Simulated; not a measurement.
# Sr3Cd6Sb6, r2SCAN: a self-consistent calculation at fixed positions

Program: an electronic-structure code (development build), plane waves with its own PAW datasets. The cell is a slab in vacuum. It was generated, and needn't be a real material.

## Input

Lengths are in Å, energies in eV and positions fractional. Keys for the starting density, mixing and convergence are left out.

```yaml
crystal:
  lattice:
    - [7.901057, 0.0, 0.0]
    - [0.003985, -4.717644, 0.0]
    - [0.0, 0.0, 23.785229]
  atoms:
    - { symbol: Sr, position: [0.004032, 0.087762, 0.028863] }
    - { symbol: Sr, position: [0.004372, 0.603844, 0.198882] }
    - { symbol: Sr, position: [0.013006, 0.124868, 0.368307] }
    - { symbol: Cd, position: [0.629471, 0.589924, 0.084213] }
    - { symbol: Cd, position: [0.638429, 0.10487, 0.256257] }
    - { symbol: Cd, position: [0.645439, 0.628379, 0.425883] }
    - { symbol: Cd, position: [0.379891, 0.10095, 0.143791] }
    - { symbol: Cd, position: [0.381607, 0.607073, 0.313037] }
    - { symbol: Cd, position: [0.386786, 0.131687, 0.48515] }
    - { symbol: Sb, position: [0.261946, 0.601162, 0.086552] }
    - { symbol: Sb, position: [0.251058, 0.105507, 0.258552] }
    - { symbol: Sb, position: [0.26762, 0.624537, 0.425929] }
    - { symbol: Sb, position: [0.755444, 0.097443, 0.144461] }
    - { symbol: Sb, position: [0.753453, 0.631134, 0.311744] }
    - { symbol: Sb, position: [0.765204, 0.139712, 0.482199] }
kpoints:
  mp_grid: { grid: [3, 4, 1], shift: [0.5, 0.5, 0.0] }
magnetization:
  spin_polarized: false
scf:
  occupations: { method: fermi_dirac }
  lower_state_search: "off"
hamiltonian:
  pseudopotentials: { kind: paw }
  xc: r2scan
basis:
  ecutwfc: 500
```

## Result

- Free energy: -99274.8453 eV per cell, -6618.3230 eV per atom (its zero depends on the PAW datasets)
- Energy extrapolated to zero smearing: -99274.7444 eV per cell
- Valence electrons: 240
- k-points at the start of the run: 6
- Spin: not polarised

Electrons near each atom are the smooth valence density's integral over a sphere (radii in Å: Sr 1.40, Cd 1.40, Sb 1.40). The spheres may overlap, only waves up to 11 Å⁻¹ are summed, and the values aren't ionic charges.

| Atom | Electrons |
|---|---|
| Sr 1 | 7.93 |
| Sr 2 | 8.01 |
| Sr 3 | 8.00 |
| Cd 4 | 18.65 |
| Cd 5 | 18.73 |
| Cd 6 | 18.73 |
| Cd 7 | 18.69 |
| Cd 8 | 18.72 |
| Cd 9 | 18.61 |
| Sb 10 | 13.19 |
| Sb 11 | 13.23 |
| Sb 12 | 13.17 |
| Sb 13 | 13.22 |
| Sb 14 | 13.24 |
| Sb 15 | 13.05 |

Long-wave Fourier components of the smooth valence density, as its integral over the cell times exp(-iG·r), in electrons:

| h k l | d, Å | Re | Im |
|---|---|---|---|
| 0 0 1 | 23.785 | -23.1 | -149 |
| 0 0 2 | 11.893 | 4.37 | -1.43 |
| 0 0 3 | 7.928 | -25.9 | -47.9 |
| 1 0 0 | 7.901 | -52.8 | 4.00 |
| 1 0 1 | 7.498 | 17.0 | 30.7 |
| 1 0 -1 | 7.498 | 12.7 | -34.7 |
| 1 0 2 | 6.581 | -3.09 | 2.36 |
| 1 0 -2 | 6.581 | -1.36 | -1.14 |
| 0 0 4 | 5.946 | 6.06 | -5.68 |
| 1 0 3 | 5.596 | 18.8 | 11.5 |
| 1 0 -3 | 5.596 | 17.4 | -14.6 |
| 0 0 5 | 4.757 | -54.3 | -36.1 |
| 1 0 4 | 4.751 | -3.04 | 6.42 |
| 1 0 -4 | 4.751 | 1.32 | -2.58 |

This state isn't known to be the ground state.
